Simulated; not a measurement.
# Hg2Cr4O8, PBE: a self-consistent calculation at fixed positions

Program: an electronic-structure code (development build), plane waves with its own PAW datasets. The cell is strained, with displaced atoms. It was generated, and needn't be a real material.

## Input

Lengths are in Å, energies in eV and positions fractional. Keys for the starting density, mixing and convergence are left out.

```yaml
crystal:
  lattice:
    - [-0.03398, 4.371834, 4.424778]
    - [4.278154, -0.022526, 4.413325]
    - [4.312959, 4.395186, -0.057331]
  atoms:
    - { symbol: Hg, position: [0.362809, 0.416616, 0.338525] }
    - { symbol: Hg, position: [0.657686, 0.61585, 0.605988] }
    - { symbol: Cr, position: [0.029604, 0.009961, 0.974427] }
    - { symbol: Cr, position: [0.518099, 0.99109, 0.990117] }
    - { symbol: Cr, position: [0.006447, 0.995878, 0.505065] }
    - { symbol: Cr, position: [0.026156, 0.507374, 0.999382] }
    - { symbol: O, position: [0.235083, 0.261083, 0.214886] }
    - { symbol: O, position: [0.197883, 0.744579, 0.786427] }
    - { symbol: O, position: [0.211332, 0.247623, 0.796303] }
    - { symbol: O, position: [0.761678, 0.193743, 0.764303] }
    - { symbol: O, position: [0.827243, 0.217062, 0.236732] }
    - { symbol: O, position: [0.747016, 0.762141, 0.792212] }
    - { symbol: O, position: [0.247458, 0.793843, 0.219481] }
    - { symbol: O, position: [0.759534, 0.761689, 0.20822] }
kpoints:
  mp_grid: { grid: [4, 4, 4], shift: [0.5, 0.5, 0.0] }
magnetization:
  spin_polarized: false
scf:
  occupations: { method: fermi_dirac, width: 0.0199 }
  lower_state_search: "off"
hamiltonian:
  pseudopotentials: { kind: paw }
  xc: pbe
basis:
  ecutwfc: 420
```

## Result

- Free energy: -45670.4169 eV per cell, -3262.1726 eV per atom (its zero depends on the PAW datasets)
- Energy extrapolated to zero smearing: -45670.3992 eV per cell
- Valence electrons: 144
- k-points at the start of the run: 32
- Spin: not polarised

Electrons near each atom are the smooth valence density's integral over a sphere (radii in Å: Hg 1.40, Cr 1.40, O 0.95). The spheres may overlap, only waves up to 11 Å⁻¹ are summed, and the values aren't ionic charges.

| Atom | Electrons |
|---|---|
| Hg 1 | 18.89 |
| Hg 2 | 18.75 |
| Cr 3 | 13.83 |
| Cr 4 | 13.89 |
| Cr 5 | 13.55 |
| Cr 6 | 14.19 |
| O 7 | 5.70 |
| O 8 | 5.70 |
| O 9 | 5.65 |
| O 10 | 5.68 |
| O 11 | 5.62 |
| O 12 | 5.68 |
| O 13 | 5.75 |
| O 14 | 5.67 |

Long-wave Fourier components of the smooth valence density, as its integral over the cell times exp(-iG·r), in electrons:

| h k l | d, Å | Re | Im |
|---|---|---|---|
| 0 0 1 | 5.106 | 10.4 | -0.97 |
| 1 0 0 | 5.071 | 10.2 | -2.09 |
| 0 1 0 | 5.052 | 1.59 | 3.69 |
| 1 1 1 | 5.019 | -6.13 | 2.08 |
| 1 1 0 | 4.447 | -0.15 | 0.01 |
| 1 0 1 | 4.395 | -6.11 | -2.68 |
| 0 1 1 | 4.312 | 3.30 | 4.14 |
| 0 1 -1 | 3.142 | 25.1 | -7.58 |
| 1 0 -1 | 3.120 | 26.3 | -10.0 |
| 2 1 1 | 3.110 | -26.7 | -0.17 |
| 1 1 2 | 3.078 | -26.5 | -3.62 |
| 1 -1 0 | 3.078 | 26.1 | 6.29 |
| 1 2 1 | 3.072 | -26.8 | -2.93 |
| 1 1 -1 | 2.691 | -32.2 | 5.03 |

This state isn't known to be the ground state.
